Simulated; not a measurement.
# Pr2N2, r2SCAN: a self-consistent calculation at fixed positions

Program: an electronic-structure code (development build), plane waves with its own PAW datasets. The cell is a known structure type with other elements put in, at an estimated volume. It was generated, and needn't be a real material.

## Input

Lengths are in Å, energies in eV and positions fractional. Keys for the starting density, mixing and convergence are left out.

```yaml
crystal:
  lattice:
    - [4.98334464, 2.49167232, 2.49167232]
    - [2.49167232, 4.98334464, 2.49167232]
    - [2.49167232, 2.49167232, 4.98334464]
  atoms:
    - { symbol: Pr, position: [0.0, 0.0, 0.0], spin: 2.0 }
    - { symbol: Pr, position: [0.5, 0.5, 0.5], spin: 2.0 }
    - { symbol: "N", position: [0.25, 0.25, 0.25] }
    - { symbol: "N", position: [0.75, 0.75, 0.75] }
kpoints:
  mp_grid: { grid: [6, 6, 6], shift: [0.0, 0.0, 0.0] }
magnetization:
  spin_polarized: true
scf:
  occupations: { method: fermi_dirac }
hamiltonian:
  pseudopotentials: { kind: paw }
  xc: r2scan
basis:
  ecutwfc: 500
```

## Result

- Free energy: -14673.3562 eV per cell, -3668.3391 eV per atom (its zero depends on the PAW datasets)
- Energy extrapolated to zero smearing: -14673.3111 eV per cell
- Valence electrons: 36
- k-points at the start of the run: 112 (the crystal's symmetry wasn't imposed)
- Spin: collinear
- Total spin moment of the cell: about 3.8 μB

Electrons near each atom are the smooth valence density's integral over a sphere (radii in Å: Pr 1.40, N 1.02). The spheres may overlap, only waves up to 11 Å⁻¹ are summed, and the values aren't ionic charges. The spin moments are the program's own, from other spheres that don't overlap.

| Atom | Electrons | Spin moment, μB |
|---|---|---|
| Pr 1 | 10.59 | 1.80 |
| Pr 2 | 10.59 | 1.80 |
| N 3 | 4.89 | -0.11 |
| N 4 | 4.89 | -0.11 |

Long-wave Fourier components of the smooth valence density, as its integral over the cell times exp(-iG·r), in electrons:

| h k l | d, Å | Re | Im |
|---|---|---|---|
| 2 2 2 | 2.877 | 3.74 | 0.00 |
| 0 1 1 | 2.877 | 3.74 | 0.00 |
| 1 0 1 | 2.877 | 3.77 | 0.00 |
| 1 1 0 | 2.877 | 3.77 | 0.00 |
| 1 2 1 | 2.492 | 14.2 | 0.00 |
| 1 1 2 | 2.492 | 14.2 | 0.00 |
| 2 1 1 | 2.492 | 14.2 | 0.00 |
| 2 2 1 | 2.287 | 0.03 | 0.00 |
| 2 1 2 | 2.287 | -0.03 | 0.00 |
| 0 1 -1 | 1.762 | 6.05 | 0.00 |
| 1 0 -1 | 1.762 | 6.03 | 0.00 |
| 1 -1 0 | 1.762 | 6.03 | 0.00 |
| 2 3 3 | 1.762 | 6.00 | 0.00 |
| 3 3 2 | 1.762 | 6.02 | 0.00 |

This state isn't known to be the ground state. An open f shell has many self-consistent states, and a run often ends in a higher one.
